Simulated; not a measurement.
# PdI2Cs2Br4, a composed functional: a self-consistent calculation at fixed positions

Program: an electronic-structure code (development build), plane waves with its own PAW datasets. The cell matches entry 1535198 of the Crystallography Open Database, at 1.035 times its volume per atom.

## Input

Lengths are in Å, energies in eV and positions fractional. Keys for the starting density, mixing and convergence are left out.

```yaml
crystal:
  lattice:
    - [-4.293836, 4.293836, 4.595127]
    - [4.293836, -4.293836, 4.595127]
    - [4.293836, 4.293836, -4.595127]
  atoms:
    - { symbol: Pd, position: [0.0, 0.0, 0.0] }
    - { symbol: I, position: [0.34815, 0.34815, 0.0] }
    - { symbol: I, position: [0.65185, 0.65185, 0.0] }
    - { symbol: Cs, position: [0.75, 0.25, 0.5] }
    - { symbol: Cs, position: [0.25, 0.75, 0.5] }
    - { symbol: Br, position: [0.20356, 0.20356, 0.40712] }
    - { symbol: Br, position: [0.20356, 0.79644, 0.0] }
    - { symbol: Br, position: [0.79644, 0.79644, 0.59288] }
    - { symbol: Br, position: [0.79644, 0.20356, 0.0] }
kpoints:
  mp_grid: { grid: [2, 2, 2], shift: [0, 0, 0] }
magnetization:
  spin_polarized: false
scf:
  occupations: { method: fermi_dirac, width: 0.0154 }
hamiltonian:
  pseudopotentials: { kind: paw }
  xc:
    exchange: pbe
    correlation: pbe
    exx: { coeff: 0.452, omega: 0.101 }
basis:
  ecutwfc: 420
```

## Result

The hybrid ran on the mesh above. Its free energy and density were then corrected to a 3×3×3 mesh, by adding the change that a PBE run showed between the two meshes.

- Free energy: -44535.9450 eV per cell, -4948.4383 eV per atom (its zero depends on the PAW datasets)
- Valence electrons: 98
- k-points at the start of the run: 4
- Spin: not polarised

Electrons near each atom are the smooth valence density's integral over a sphere (radii in Å: Pd 1.40, I 1.40, Cs 1.40, Br 1.40). The spheres may overlap, only waves up to 11 Å⁻¹ are summed, and the values aren't ionic charges.

| Atom | Electrons |
|---|---|
| Pd 1 | 17.26 |
| I 2 | 15.00 |
| I 3 | 15.00 |
| Cs 4 | 6.68 |
| Cs 5 | 6.68 |
| Br 6 | 6.13 |
| Br 7 | 6.13 |
| Br 8 | 6.13 |
| Br 9 | 6.13 |

Long-wave Fourier components of the smooth valence density, as its integral over the cell times exp(-iG·r), in electrons:

| h k l | d, Å | Re | Im |
|---|---|---|---|
| 0 1 0 | 6.275 | 5.61 | 0.00 |
| 0 1 -1 | 6.275 | 5.61 | 0.00 |
| 1 0 0 | 6.275 | 5.61 | 0.00 |
| 1 0 -1 | 6.275 | 5.61 | 0.00 |
| 0 0 1 | 6.072 | 34.0 | 0.00 |
| 1 -1 0 | 6.072 | 34.0 | 0.00 |
| 1 1 -1 | 4.595 | 14.5 | 0.00 |
| 1 -1 1 | 4.294 | 34.3 | 0.00 |
| 1 -1 -1 | 4.294 | 34.3 | 0.00 |
| 0 2 -1 | 3.664 | 15.0 | 0.00 |
| 1 1 0 | 3.664 | 15.0 | 0.00 |
| 1 1 -2 | 3.664 | 15.0 | 0.00 |
| 2 0 -1 | 3.664 | 15.0 | 0.00 |
| 0 1 1 | 3.544 | -3.92 | 0.00 |

This state isn't known to be the ground state.
